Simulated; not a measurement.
# Ti2N2Br2, a composed functional: a self-consistent calculation at fixed positions

Program: an electronic-structure code (development build), plane waves with its own PAW datasets. The cell is strained, with displaced atoms. It was generated, and needn't be a real material.

## Input

Lengths are in Å, energies in eV and positions fractional. Keys for the starting density, mixing and convergence are left out.

```yaml
crystal:
  lattice:
    - [3.899511, 0.020669, 0.007577]
    - [0.017627, 3.330611, -0.015234]
    - [0.016076, -0.0379, 8.397775]
  atoms:
    - { symbol: Ti, position: [0.005787, 0.479032, 0.083771], spin: 1.0 }
    - { symbol: Ti, position: [0.494148, 0.995371, 0.915831], spin: 1.0 }
    - { symbol: "N", position: [0.002586, 0.99945, 0.943967], spin: 0.0 }
    - { symbol: "N", position: [0.505079, 0.502949, 0.050823], spin: 0.0 }
    - { symbol: Br, position: [0.021617, 0.975539, 0.333746], spin: 0.0 }
    - { symbol: Br, position: [0.502185, 0.484437, 0.668189], spin: 0.0 }
kpoints:
  mp_grid: { grid: [3, 3, 1], shift: [0, 0, 0] }
magnetization:
  spin_polarized: true
scf:
  occupations: { method: fermi_dirac, width: 0.1344 }
hamiltonian:
  pseudopotentials: { kind: paw }
  xc:
    exchange: hjs_pbesol
    correlation: pbesol
    exx: { coeff: 0.232, omega: 0.212 }
basis:
  ecutwfc: 420
```

## Result

The hybrid ran on the mesh above. Its free energy and density were then corrected to a 5×5×2 mesh, by adding the change that a PBEsol run showed between the two meshes.

- Free energy: -11230.2668 eV per cell, -1871.7111 eV per atom (its zero depends on the PAW datasets)
- Valence electrons: 48
- k-points at the start of the run: 5
- Spin: collinear, with every site's spin moment under 0.01 μB

Electrons near each atom are the smooth valence density's integral over a sphere (radii in Å: Ti 1.40, N 1.02, Br 1.40). The spheres may overlap, only waves up to 11 Å⁻¹ are summed, and the values aren't ionic charges.

| Atom | Electrons |
|---|---|
| Ti 1 | 11.52 |
| Ti 2 | 11.59 |
| N 3 | 5.04 |
| N 4 | 5.05 |
| Br 5 | 6.07 |
| Br 6 | 6.08 |

Long-wave Fourier components of the smooth valence density, as the integral over the cell of the density times exp(-iG·r), in electrons:

| h k l | d, Å | Re | Im |
|---|---|---|---|
| 0 0 1 | 8.398 | 21.8 | 0.21 |
| 0 0 2 | 4.199 | 10.7 | 0.30 |
| 1 0 0 | 3.899 | -0.04 | -1.07 |
| 1 0 1 | 3.542 | -0.47 | -12.1 |
| 1 0 -1 | 3.531 | 0.35 | 11.5 |
| 0 1 0 | 3.330 | 0.04 | -0.53 |
| 0 1 -1 | 3.106 | -0.12 | -5.04 |
| 0 1 1 | 3.086 | 0.09 | 3.71 |
| 1 0 2 | 2.863 | 0.39 | -3.51 |
| 1 0 -2 | 2.852 | -0.46 | 3.43 |
| 0 0 3 | 2.799 | 8.50 | 0.08 |
| 0 1 -2 | 2.621 | 1.23 | -18.8 |
| 0 1 2 | 2.598 | -1.36 | 17.8 |
| 1 1 0 | 2.546 | -2.47 | -0.99 |

This state isn't known to be the ground state. A hybrid can settle in a wrong state on a partly filled d or f shell, so these values are doubtful.
